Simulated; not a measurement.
# TeCu2Na2O6, PBE: a self-consistent calculation at fixed positions

Program: an electronic-structure code (development build), plane waves with its own PAW datasets. The cell matches entry 4309206 of the Crystallography Open Database, at 1.048 times its volume per atom.

## Input

Lengths are in Å, energies in eV and positions fractional. Keys for the starting density, mixing and convergence are left out.

```yaml
crystal:
  lattice:
    - [2.898354, 4.40658, 0.0]
    - [2.898354, -4.40658, 0.0]
    - [2.428605, 0.0, -5.522044]
  atoms:
    - { symbol: Te, position: [0.0, 0.0, 0.0] }
    - { symbol: Cu, position: [0.66475, 0.33525, 0.0] }
    - { symbol: Cu, position: [0.33525, 0.66475, 0.0] }
    - { symbol: Na, position: [0.18392, 0.81608, 0.5] }
    - { symbol: Na, position: [0.81608, 0.18392, 0.5] }
    - { symbol: O, position: [0.3568, 0.0304, 0.7879] }
    - { symbol: O, position: [0.9696, 0.6432, 0.2121] }
    - { symbol: O, position: [0.6432, 0.9696, 0.2121] }
    - { symbol: O, position: [0.0304, 0.3568, 0.7879] }
    - { symbol: O, position: [0.7574, 0.7574, 0.836] }
    - { symbol: O, position: [0.2426, 0.2426, 0.164] }
kpoints:
  mp_grid: { grid: [4, 4, 3], shift: [0.5, 0.5, 0.0] }
magnetization:
  spin_polarized: false
scf:
  occupations: { method: fermi_dirac }
  lower_state_search: "off"
hamiltonian:
  pseudopotentials: { kind: paw }
  xc: pbe
basis:
  ecutwfc: 420
```

## Result

- Free energy: -26604.6204 eV per cell, -2418.6019 eV per atom (its zero depends on the PAW datasets)
- Energy extrapolated to zero smearing: -26604.5326 eV per cell
- Valence electrons: 108
- k-points at the start of the run: 16
- Spin: not polarised

Electrons near each atom are the smooth valence density's integral over a sphere (radii in Å: Te 1.40, Cu 1.40, Na 1.40, O 0.95). The spheres may overlap, only waves up to 11 Å⁻¹ are summed, and the values aren't ionic charges.

| Atom | Electrons |
|---|---|
| Te 1 | 15.02 |
| Cu 2 | 18.77 |
| Cu 3 | 18.77 |
| Na 4 | 8.38 |
| Na 5 | 8.38 |
| O 6 | 5.68 |
| O 7 | 5.68 |
| O 8 | 5.68 |
| O 9 | 5.68 |
| O 10 | 5.68 |
| O 11 | 5.68 |

Long-wave Fourier components of the smooth valence density, as its integral over the cell times exp(-iG·r), in electrons:

| h k l | d, Å | Re | Im |
|---|---|---|---|
| 0 0 1 | 5.522 | 42.5 | 0.00 |
| 1 0 0 | 4.546 | 5.50 | 0.00 |
| 0 1 0 | 4.546 | 5.50 | 0.00 |
| 1 -1 0 | 4.407 | -13.5 | 0.00 |
| 0 1 1 | 4.315 | -8.99 | 0.00 |
| 1 0 1 | 4.315 | -8.99 | 0.00 |
| 1 -1 1 | 3.444 | 7.76 | 0.00 |
| 1 -1 -1 | 3.444 | 7.76 | 0.00 |
| 1 0 -1 | 3.034 | -10.9 | 0.00 |
| 0 1 -1 | 3.034 | -10.9 | 0.00 |
| 1 1 1 | 2.888 | 26.8 | 0.00 |
| 0 1 2 | 2.833 | -7.14 | 0.00 |
| 1 0 2 | 2.833 | -7.14 | 0.00 |
| 0 0 2 | 2.761 | 30.2 | 0.00 |

This state isn't known to be the ground state.
